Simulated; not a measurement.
# Sn2Er2Pt4, r2SCAN +U: a self-consistent calculation at fixed positions

Program: an electronic-structure code (development build), plane waves with its own PAW datasets. The cell is strained, with displaced atoms. It was generated, and needn't be a real material.

## Input

Lengths are in Å, energies in eV and positions fractional. Keys for the starting density, mixing and convergence are left out.

```yaml
crystal:
  lattice:
    - [2.22257, 3.829411, -0.019599]
    - [-2.220051, 3.827956, -0.015445]
    - [-0.008255, -0.04021, 8.802171]
  atoms:
    - { symbol: Sn, position: [0.979638, 0.020584, 0.001428] }
    - { symbol: Sn, position: [0.993414, 0.987052, 0.49578] }
    - { symbol: Er, position: [0.336716, 0.307881, 0.244905] }
    - { symbol: Er, position: [0.671992, 0.675725, 0.755358] }
    - { symbol: Pt, position: [0.337881, 0.315185, 0.586048] }
    - { symbol: Pt, position: [0.6453, 0.683851, 0.082782] }
    - { symbol: Pt, position: [0.310131, 0.363633, 0.905801] }
    - { symbol: Pt, position: [0.668163, 0.679743, 0.405597] }
kpoints:
  mp_grid: { grid: [5, 5, 2], shift: [0.0, 0.0, 0.0] }
magnetization:
  spin_polarized: false
scf:
  occupations: { method: fermi_dirac }
hamiltonian:
  pseudopotentials: { kind: paw }
  xc: r2scan
  hubbard:
    projectors: all-electron-ortho-atomic
    sites: [{ species: Er, l: f, u_eff: 6.48 }]
basis:
  ecutwfc: 500
```

## Result

- Free energy: -86422.0165 eV per cell, -10802.7521 eV per atom (its zero depends on the PAW datasets)
- Energy extrapolated to zero smearing: -86421.9397 eV per cell
- Valence electrons: 144
- k-points at the start of the run: 26
- Spin: not polarised

Electrons near each atom are the smooth valence density's integral over a sphere (radii in Å: Sn 1.40, Er 1.40, Pt 1.40). The spheres may overlap, only waves up to 11 Å⁻¹ are summed, and the values aren't ionic charges.

| Atom | Electrons |
|---|---|
| Sn 1 | 12.54 |
| Sn 2 | 12.53 |
| Er 3 | 20.26 |
| Er 4 | 20.26 |
| Pt 5 | 17.20 |
| Pt 6 | 17.25 |
| Pt 7 | 17.23 |
| Pt 8 | 17.22 |

Eigenvalues of the Hubbard occupation matrices (for one spin):

- Er 3 4f: 0.00 0.97 0.99 0.99 0.99 0.99 1.00
- Er 4 4f: 0.00 0.97 0.99 0.99 0.99 0.99 1.00

Long-wave Fourier components of the smooth valence density, as its integral over the cell times exp(-iG·r), in electrons:

| h k l | d, Å | Re | Im |
|---|---|---|---|
| 0 0 1 | 8.802 | 1.55 | -0.18 |
| 0 0 2 | 4.401 | 9.99 | 1.96 |
| 1 0 0 | 3.844 | -23.5 | 0.54 |
| 0 1 0 | 3.842 | -18.9 | 0.77 |
| 1 1 0 | 3.829 | -28.0 | 0.86 |
| 1 0 -1 | 3.531 | 4.71 | -1.85 |
| 0 1 -1 | 3.525 | 3.33 | 4.08 |
| 1 1 -1 | 3.523 | -1.70 | -2.25 |
| 0 1 1 | 3.517 | -9.23 | -2.88 |
| 1 0 1 | 3.514 | -5.36 | 1.60 |
| 1 1 1 | 3.499 | 4.91 | -1.41 |
| 0 0 3 | 2.934 | -2.13 | -0.86 |
| 1 0 -2 | 2.904 | 22.4 | -1.66 |
| 1 1 -2 | 2.902 | 22.9 | 1.26 |

This state isn't known to be the ground state.
